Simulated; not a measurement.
# Pd3Ta, a composed functional: a self-consistent calculation at fixed positions

Program: an electronic-structure code (development build), plane waves with its own PAW datasets. The cell matches entry 1523443 of the Crystallography Open Database, at 1.026 times its volume per atom.

## Input

Lengths are in Å, energies in eV and positions fractional. Keys for the starting density, mixing and convergence are left out.

```yaml
crystal:
  lattice:
    - [0.0, 3.913027, 0.0]
    - [3.913027, 0.0, 0.0]
    - [1.956514, 1.956514, -4.022955]
  atoms:
    - { symbol: Pd, position: [0.75, 0.25, 0.5] }
    - { symbol: Pd, position: [0.25, 0.75, 0.5] }
    - { symbol: Ta, position: [0.0, 0.0, 0.0] }
    - { symbol: Pd, position: [0.5, 0.5, 0.0] }
kpoints:
  mp_grid: { grid: [5, 5, 5], shift: [0.0, 0.0, 0.0] }
magnetization:
  spin_polarized: false
scf:
  occupations: { method: methfessel_paxton, width: 0.1162 }
  lower_state_search: "off"
hamiltonian:
  pseudopotentials: { kind: paw }
  xc: { exchange: { pbe: 0.59, slater: 0.41 }, correlation: pbe }
basis:
  ecutwfc: 420
```

## Result

- Free energy: -30494.5092 eV per cell, -7623.6273 eV per atom (its zero depends on the PAW datasets)
- Energy extrapolated to zero smearing: -30494.5085 eV per cell
- Valence electrons: 67
- k-points at the start of the run: 18
- Spin: not polarised

Electrons near each atom are the smooth valence density's integral over a sphere (radii in Å: Pd 1.40, Ta 1.40). The spheres may overlap, only waves up to 11 Å⁻¹ are summed, and the values aren't ionic charges.

| Atom | Electrons |
|---|---|
| Pd 1 | 17.48 |
| Pd 2 | 17.48 |
| Ta 3 | 11.07 |
| Pd 4 | 17.50 |

Long-wave Fourier components of the smooth valence density, as its integral over the cell times exp(-iG·r), in electrons:

| h k l | d, Å | Re | Im |
|---|---|---|---|
| 0 0 1 | 4.023 | -5.43 | 0.00 |
| 0 1 0 | 3.519 | -5.35 | 0.00 |
| 0 1 1 | 3.519 | -5.35 | 0.00 |
| 1 0 0 | 3.519 | -5.35 | 0.00 |
| 1 0 1 | 3.519 | -5.35 | 0.00 |
| 1 -1 0 | 2.767 | -4.99 | 0.00 |
| 1 1 1 | 2.767 | -4.99 | 0.00 |
| 1 1 0 | 2.280 | 30.7 | 0.00 |
| 1 -1 1 | 2.280 | 30.7 | 0.00 |
| 1 -1 -1 | 2.280 | 30.7 | 0.00 |
| 1 1 2 | 2.280 | 30.7 | 0.00 |
| 0 1 2 | 2.212 | -4.35 | 0.00 |
| 0 1 -1 | 2.212 | -4.35 | 0.00 |
| 1 0 2 | 2.212 | -4.35 | 0.00 |

This state isn't known to be the ground state.
